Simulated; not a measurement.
# Au2Cl4, r2SCAN: a self-consistent calculation at fixed positions

Program: an electronic-structure code (development build), plane waves with its own PAW datasets. The cell is a known structure type with other elements put in, at an estimated volume. It was generated, and needn't be a real material.

## Input

Lengths are in Å, energies in eV and positions fractional. Keys for the starting density, mixing and convergence are left out.

```yaml
crystal:
  lattice:
    - [3.886184, 0.0, 0.0]
    - [0.0, 3.406786, 0.0]
    - [0.0, 0.0, 11.219954]
  atoms:
    - { symbol: Au, position: [0.0, 0.5, 0.0] }
    - { symbol: Au, position: [0.5, 0.0, 0.5] }
    - { symbol: Cl, position: [0.173, 0.0, 0.132] }
    - { symbol: Cl, position: [0.327, 0.5, 0.632] }
    - { symbol: Cl, position: [0.673, 0.5, 0.368] }
    - { symbol: Cl, position: [0.827, 0.0, 0.868] }
kpoints:
  mp_grid: { grid: [5, 5, 2], shift: [0.0, 0.0, 0.0] }
magnetization:
  spin_polarized: false
scf:
  occupations: { method: fermi_dirac }
  lower_state_search: "off"
hamiltonian:
  pseudopotentials: { kind: paw }
  xc: r2scan
basis:
  ecutwfc: 500
```

## Result

- Free energy: -30662.7492 eV per cell, -5110.4582 eV per atom (its zero depends on the PAW datasets)
- Energy extrapolated to zero smearing: -30662.6765 eV per cell
- Valence electrons: 66
- k-points at the start of the run: 18
- Spin: not polarised

Electrons near each atom are the smooth valence density's integral over a sphere (radii in Å: Au 1.40, Cl 1.28). The spheres may overlap, only waves up to 11 Å⁻¹ are summed, and the values aren't ionic charges.

| Atom | Electrons |
|---|---|
| Au 1 | 17.96 |
| Au 2 | 17.96 |
| Cl 3 | 6.28 |
| Cl 4 | 6.28 |
| Cl 5 | 6.28 |
| Cl 6 | 6.28 |

Long-wave Fourier components of the smooth valence density, as the integral over the cell of the density times exp(-iG·r), in electrons:

| h k l | d, Å | Re | Im |
|---|---|---|---|
| 0 0 2 | 5.610 | 30.5 | 0.00 |
| 1 0 1 | 3.672 | 32.4 | 0.00 |
| 1 0 -1 | 3.672 | 32.4 | 0.00 |
| 0 1 1 | 3.260 | -14.5 | 0.00 |
| 0 1 -1 | 3.260 | -14.5 | 0.00 |
| 1 0 2 | 3.195 | -13.1 | 0.00 |
| 1 0 -2 | 3.195 | 13.1 | 0.00 |
| 0 0 4 | 2.805 | 9.66 | 0.00 |
| 1 0 3 | 2.695 | 16.8 | 0.00 |
| 1 0 -3 | 2.695 | 16.8 | 0.00 |
| 1 1 0 | 2.562 | -15.1 | 0.00 |
| 1 -1 0 | 2.562 | -15.1 | 0.00 |
| 0 1 3 | 2.518 | -27.9 | 0.00 |
| 0 1 -3 | 2.518 | -27.9 | 0.00 |

This state isn't known to be the ground state.
